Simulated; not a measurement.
# Tb2P2, PBE +U: a self-consistent calculation at fixed positions

Program: an electronic-structure code (development build), plane waves with its own PAW datasets. The cell is a known structure type with other elements put in, at an estimated volume. It was generated, and needn't be a real material.

## Input

Lengths are in Å, energies in eV and positions fractional. Keys for the starting density, mixing and convergence are left out.

```yaml
crystal:
  lattice:
    - [2.89187388, 2.89187388, 0.0]
    - [-2.89187388, 2.89187388, 0.0]
    - [0.0, 0.0, 5.78374775]
  atoms:
    - { symbol: Tb, position: [0.0, 0.0, 0.0], spin: 6.0 }
    - { symbol: Tb, position: [0.5, 0.5, 0.5], spin: 6.0 }
    - { symbol: P, position: [0.0, 0.0, 0.5] }
    - { symbol: P, position: [0.5, 0.5, 0.0] }
kpoints:
  mp_grid: { grid: [5, 5, 3], shift: [0.5, 0.5, 0.0] }
magnetization:
  spin_polarized: true
scf:
  occupations: { method: gaussian, width: 0.0527 }
hamiltonian:
  pseudopotentials: { kind: paw }
  xc: pbe
  hubbard:
    projectors: all-electron-ortho-atomic
    sites: [{ species: Tb, l: f, u_eff: 4.6 }]
basis:
  ecutwfc: 420
```

## Result

- Free energy: -21404.5956 eV per cell, -5351.1489 eV per atom (its zero depends on the PAW datasets)
- Energy extrapolated to zero smearing: -21404.5947 eV per cell
- Valence electrons: 48
- k-points at the start of the run: 12
- Spin: collinear
- Total spin moment of the cell: about 11.9 μB

Electrons near each atom are the smooth valence density's integral over a sphere (radii in Å: Tb 1.40, P 1.39). The spheres may overlap, only waves up to 11 Å⁻¹ are summed, and the values aren't ionic charges. The spin moments are the program's own, from other spheres that don't overlap.

| Atom | Electrons | Spin moment, μB |
|---|---|---|
| Tb 1 | 16.64 | 6.01 |
| Tb 2 | 16.64 | 6.01 |
| P 3 | 4.56 | -0.10 |
| P 4 | 4.56 | -0.10 |

Long-wave Fourier components of the smooth valence density, as its integral over the cell times exp(-iG·r), in electrons:

| h k l | d, Å | Re | Im |
|---|---|---|---|
| 0 1 1 | 3.339 | 20.2 | 0.00 |
| 0 1 -1 | 3.339 | 20.2 | 0.00 |
| 1 0 1 | 3.339 | 20.2 | 0.00 |
| 1 0 -1 | 3.339 | 20.2 | 0.00 |
| 1 1 0 | 2.892 | 25.6 | 0.00 |
| 1 -1 0 | 2.892 | 25.6 | 0.00 |
| 0 0 2 | 2.892 | 25.6 | 0.00 |
| 0 2 0 | 2.045 | 16.3 | 0.00 |
| 2 0 0 | 2.045 | 16.3 | 0.00 |
| 1 1 2 | 2.045 | 16.3 | 0.00 |
| 1 1 -2 | 2.045 | 16.3 | 0.00 |
| 1 -1 2 | 2.045 | 16.3 | 0.00 |
| 1 -1 -2 | 2.045 | 16.3 | 0.00 |
| 1 2 1 | 1.744 | 12.5 | 0.00 |

This state isn't known to be the ground state. An open f shell has many self-consistent states, and a run often ends in a higher one.
